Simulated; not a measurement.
# Ag2F8Au2, PBE: a self-consistent calculation at fixed positions

Program: an electronic-structure code (development build), plane waves with its own PAW datasets. The cell is strained, with displaced atoms. It was generated, and needn't be a real material.

## Input

Lengths are in Å, energies in eV and positions fractional. Keys for the starting density, mixing and convergence are left out.

```yaml
crystal:
  lattice:
    - [0.014859, 5.825491, -0.020269]
    - [5.696699, 0.014859, -0.069053]
    - [2.920269, 2.939105, -5.391505]
  atoms:
    - { symbol: Ag, position: [0.249571, 0.247463, 0.500403] }
    - { symbol: Ag, position: [0.74627, 0.757018, 0.495986] }
    - { symbol: F, position: [0.540727, 0.042838, 0.231506] }
    - { symbol: F, position: [0.051146, 0.213665, 0.236723] }
    - { symbol: F, position: [0.209795, 0.719607, 0.231421] }
    - { symbol: F, position: [0.704281, 0.546541, 0.255339] }
    - { symbol: F, position: [0.957497, 0.783462, 0.760969] }
    - { symbol: F, position: [0.454191, 0.964901, 0.752813] }
    - { symbol: F, position: [0.273685, 0.446832, 0.767322] }
    - { symbol: F, position: [0.792828, 0.292082, 0.768834] }
    - { symbol: Au, position: [0.496215, 0.010239, 0.001831] }
    - { symbol: Au, position: [0.995002, 0.490054, 0.008485] }
kpoints:
  mp_grid: { grid: [4, 4, 4], shift: [0.0, 0.0, 0.0] }
magnetization:
  spin_polarized: false
scf:
  occupations: { method: fermi_dirac }
  lower_state_search: "off"
hamiltonian:
  pseudopotentials: { kind: paw }
  xc: pbe
basis:
  ecutwfc: 420
```

## Result

- Free energy: -47936.5355 eV per cell, -3994.7113 eV per atom (its zero depends on the PAW datasets)
- Energy extrapolated to zero smearing: -47936.5355 eV per cell
- Valence electrons: 132
- k-points at the start of the run: 36
- Spin: not polarised

Electrons near each atom are the smooth valence density's integral over a sphere (radii in Å: Ag 1.40, F 0.96, Au 1.40). The spheres may overlap, only waves up to 11 Å⁻¹ are summed, and the values aren't ionic charges.

| Atom | Electrons |
|---|---|
| Ag 1 | 17.73 |
| Ag 2 | 17.73 |
| F 3 | 6.81 |
| F 4 | 6.78 |
| F 5 | 6.74 |
| F 6 | 6.69 |
| F 7 | 6.73 |
| F 8 | 6.70 |
| F 9 | 6.74 |
| F 10 | 6.74 |
| Au 11 | 18.84 |
| Au 12 | 18.72 |

Long-wave Fourier components of the smooth valence density, as the integral over the cell of the density times exp(-iG·r), in electrons:

| h k l | d, Å | Re | Im |
|---|---|---|---|
| 0 0 1 | 5.346 | 2.70 | -1.34 |
| 1 0 1 | 5.130 | 1.11 | -0.21 |
| 1 0 0 | 5.101 | 0.12 | -0.63 |
| 0 1 1 | 5.078 | 0.46 | -2.16 |
| 0 1 0 | 4.977 | 1.10 | -2.36 |
| 1 1 1 | 4.083 | -10.5 | 0.25 |
| 1 -1 0 | 4.062 | -10.5 | -0.78 |
| 1 1 2 | 3.280 | -50.2 | 1.70 |
| 1 -1 -1 | 3.254 | -52.7 | -0.31 |
| 1 -1 1 | 3.215 | -52.2 | -1.10 |
| 1 1 0 | 3.211 | -52.5 | -1.06 |
| 0 1 2 | 3.054 | 0.64 | -2.90 |
| 1 0 2 | 3.049 | -3.12 | 0.26 |
| 1 0 -1 | 3.031 | 0.37 | -1.02 |

This state isn't known to be the ground state.
